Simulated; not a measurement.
# Au3Ga3Mg3, a composed functional +U: a self-consistent calculation at fixed positions

Program: an electronic-structure code (development build), plane waves with its own PAW datasets. The cell is strained, with displaced atoms. It was generated, and needn't be a real material.

## Input

Lengths are in Å, energies in eV and positions fractional. Keys for the starting density, mixing and convergence are left out.

```yaml
crystal:
  lattice:
    - [7.301174, -0.108717, 0.087208]
    - [-3.744738, 6.332434, -0.057734]
    - [0.039931, -0.007471, 3.329052]
  atoms:
    - { symbol: Au, position: [0.03768, 0.0011, 0.056624] }
    - { symbol: Au, position: [0.314841, 0.614464, 0.47854] }
    - { symbol: Au, position: [0.642221, 0.287681, 0.421415] }
    - { symbol: Ga, position: [0.298319, 0.980378, 0.497306] }
    - { symbol: Ga, position: [0.719308, 0.688605, 0.519868] }
    - { symbol: Ga, position: [0.030405, 0.306546, 0.548486] }
    - { symbol: Mg, position: [0.589055, 0.992649, 0.026874] }
    - { symbol: Mg, position: [0.34741, 0.375817, 0.981343] }
    - { symbol: Mg, position: [0.986976, 0.616429, 0.020074] }
kpoints:
  mp_grid: { grid: [3, 3, 5], shift: [0.0, 0.0, 0.5] }
magnetization:
  spin_polarized: false
scf:
  occupations: { method: fermi_dirac, width: 0.0526 }
  lower_state_search: "off"
hamiltonian:
  pseudopotentials: { kind: paw }
  xc: { exchange: slater, correlation: pbe }
  hubbard:
    projectors: all-electron-ortho-atomic
    sites: [{ species: Au, l: d, u_eff: 4.45 }]
basis:
  ecutwfc: 420
```

## Result

- Free energy: -55002.4922 eV per cell, -6111.3880 eV per atom (its zero depends on the PAW datasets)
- Energy extrapolated to zero smearing: -55002.4793 eV per cell
- Valence electrons: 126
- k-points at the start of the run: 23
- Spin: not polarised

Electrons near each atom are the smooth valence density's integral over a sphere (radii in Å: Au 1.40, Ga 1.40, Mg 1.40). The spheres may overlap, only waves up to 11 Å⁻¹ are summed, and the values aren't ionic charges.

| Atom | Electrons |
|---|---|
| Au 1 | 18.05 |
| Au 2 | 18.29 |
| Au 3 | 18.08 |
| Ga 4 | 12.38 |
| Ga 5 | 11.98 |
| Ga 6 | 12.51 |
| Mg 7 | 9.20 |
| Mg 8 | 9.41 |
| Mg 9 | 9.07 |

Eigenvalues of the Hubbard occupation matrices (for one spin):

- Au 1 5d: 0.95 0.96 0.97 0.97 0.99
- Au 2 5d: 0.96 0.96 0.97 0.98 0.98
- Au 3 5d: 0.96 0.97 0.98 0.98 0.99

Long-wave Fourier components of the smooth valence density, as its integral over the cell times exp(-iG·r), in electrons:

| h k l | d, Å | Re | Im |
|---|---|---|---|
| 1 -1 0 | 6.392 | 1.00 | -2.35 |
| 0 1 0 | 6.276 | -0.72 | -4.03 |
| 1 0 0 | 6.228 | 1.09 | -10.1 |
| 1 -2 0 | 3.677 | 5.72 | -20.8 |
| 2 -1 0 | 3.649 | 27.1 | -0.61 |
| 1 1 0 | 3.584 | 8.04 | 0.61 |
| 0 0 1 | 3.328 | -18.1 | -9.68 |
| 2 -2 0 | 3.196 | 0.54 | 2.86 |
| 0 2 0 | 3.138 | 6.31 | -4.18 |
| 2 0 0 | 3.114 | 0.03 | -8.74 |
| 1 -1 1 | 2.980 | 6.61 | -0.75 |
| 1 0 1 | 2.958 | 17.0 | 2.30 |
| 0 1 -1 | 2.945 | 17.5 | 5.21 |
| 0 1 1 | 2.936 | 14.3 | -3.20 |

This state isn't known to be the ground state.
